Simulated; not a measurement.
# Rh2P, r2SCAN: a self-consistent calculation at fixed positions

Program: an electronic-structure code (development build), plane waves with its own PAW datasets. The cell is strained, with displaced atoms. It was generated, and needn't be a real material.

## Input

Lengths are in Å, energies in eV and positions fractional. Keys for the starting density, mixing and convergence are left out.

```yaml
crystal:
  lattice:
    - [-0.007502, 2.758503, 2.75865]
    - [2.763321, 0.011962, 2.739185]
    - [2.784128, 2.759845, -0.008844]
  atoms:
    - { symbol: Rh, position: [0.259977, 0.30919, 0.236581] }
    - { symbol: Rh, position: [0.71115, 0.77706, 0.752724] }
    - { symbol: P, position: [0.975767, 0.064442, 0.951234] }
kpoints:
  mp_grid: { grid: [6, 6, 6], shift: [0.0, 0.0, 0.0] }
magnetization:
  spin_polarized: false
scf:
  occupations: { method: fermi_dirac }
  lower_state_search: "off"
hamiltonian:
  pseudopotentials: { kind: paw }
  xc: r2scan
basis:
  ecutwfc: 500
```

## Result

- Free energy: -13591.7828 eV per cell, -4530.5943 eV per atom (its zero depends on the PAW datasets)
- Energy extrapolated to zero smearing: -13591.7630 eV per cell
- Valence electrons: 39
- k-points at the start of the run: 112
- Spin: not polarised

Electrons near each atom are the smooth valence density's integral over a sphere (radii in Å: Rh 1.40, P 1.39). The spheres may overlap, only waves up to 11 Å⁻¹ are summed, and the values aren't ionic charges.

| Atom | Electrons |
|---|---|
| Rh 1 | 16.69 |
| Rh 2 | 16.69 |
| P 3 | 5.54 |

Long-wave Fourier components of the smooth valence density, as the integral over the cell of the density times exp(-iG·r), in electrons:

| h k l | d, Å | Re | Im |
|---|---|---|---|
| 0 0 1 | 3.200 | 3.03 | 0.62 |
| 1 0 0 | 3.198 | -1.51 | -0.02 |
| 1 1 1 | 3.187 | 6.47 | -0.57 |
| 0 1 0 | 3.168 | -0.42 | -0.15 |
| 0 1 1 | 2.777 | -18.0 | 4.57 |
| 1 1 0 | 2.753 | -17.5 | 3.07 |
| 1 0 1 | 2.753 | -18.3 | -1.77 |
| 1 0 -1 | 1.965 | 12.9 | 0.68 |
| 1 1 2 | 1.960 | 12.9 | -1.34 |
| 2 1 1 | 1.951 | 12.2 | -0.61 |
| 1 -1 0 | 1.951 | 12.1 | 4.64 |
| 1 2 1 | 1.945 | 11.3 | -5.01 |
| 0 1 -1 | 1.943 | 12.2 | -3.92 |
| 0 1 2 | 1.679 | -0.16 | 0.01 |

This state isn't known to be the ground state.
